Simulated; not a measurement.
# CuBr2, PBE: a self-consistent calculation at fixed positions

Program: an electronic-structure code (development build), plane waves with its own PAW datasets. The cell is a known structure type with other elements put in, at an estimated volume. It was generated, and needn't be a real material.

## Input

Lengths are in Å, energies in eV and positions fractional. Keys for the starting density, mixing and convergence are left out.

```yaml
crystal:
  lattice:
    - [1.84789434, 3.20064442, 0.0]
    - [-1.84789434, 3.20064442, 0.0]
    - [0.0, -2.13375933, 6.07991028]
  atoms:
    - { symbol: Cu, position: [0.0, 0.0, 0.0], spin: 1, spin_axis: [1.0, 0.0, 0.0] }
    - { symbol: Br, position: [0.255, 0.255, 0.765] }
    - { symbol: Br, position: [0.745, 0.745, 0.235] }
kpoints:
  mp_grid: { grid: [6, 6, 3], shift: [0.0, 0.0, 0.5] }
magnetization:
  noncollinear: true
  spin_orbit: false
  spin_spiral: { q: [0.0, 0.0, 0.0] }
scf:
  occupations: { method: fermi_dirac }
hamiltonian:
  pseudopotentials: { kind: paw }
  xc: pbe
basis:
  ecutwfc: 420
```

## Result

- Free energy: -12192.2997 eV per cell, -4064.0999 eV per atom (its zero depends on the PAW datasets)
- Energy extrapolated to zero smearing: -12192.2414 eV per cell
- Valence electrons: 33
- k-points at the start of the run: 34
- Spin: spinor wavefunctions

Electrons near each atom are the smooth valence density's integral over a sphere (radii in Å: Cu 1.40, Br 1.40). The spheres may overlap, only waves up to 11 Å⁻¹ are summed, and the values aren't ionic charges. The spin moments are the program's own, under a smooth weight round each atom that overlaps its neighbours', so an atom can show some of a neighbour's spin and they needn't add up to the total. Each is in the spiral's frame at its atom.

| Atom | Electrons | Spin moment (x, y, z), μB |
|---|---|---|
| Cu 1 | 18.37 | 0.33, 0.00, 0.00 |
| Br 2 | 6.05 | 0.14, 0.00, 0.00 |
| Br 3 | 6.05 | 0.14, 0.00, 0.00 |

Long-wave Fourier components of the smooth valence density, as the integral over the cell of the density times exp(-iG·r), in electrons:

| h k l | d, Å | Re | Im |
|---|---|---|---|
| 0 0 1 | 6.080 | 18.6 | 0.00 |
| 0 1 0 | 3.152 | 14.6 | 0.00 |
| 1 1 -1 | 3.152 | 14.6 | 0.00 |
| 1 0 0 | 3.152 | 14.6 | 0.00 |
| 0 0 2 | 3.040 | 8.93 | 0.00 |
| 0 1 -1 | 3.020 | 8.80 | 0.00 |
| 1 1 0 | 3.020 | 8.80 | 0.00 |
| 1 0 -1 | 3.020 | 8.80 | 0.00 |
| 1 1 -2 | 2.620 | 17.7 | 0.00 |
| 0 1 1 | 2.620 | 17.7 | 0.00 |
| 1 0 1 | 2.620 | 17.7 | 0.00 |
| 0 1 -2 | 2.406 | 12.4 | 0.00 |
| 1 1 1 | 2.406 | 12.4 | 0.00 |
| 1 0 -2 | 2.406 | 12.4 | 0.00 |

This state isn't known to be the ground state.
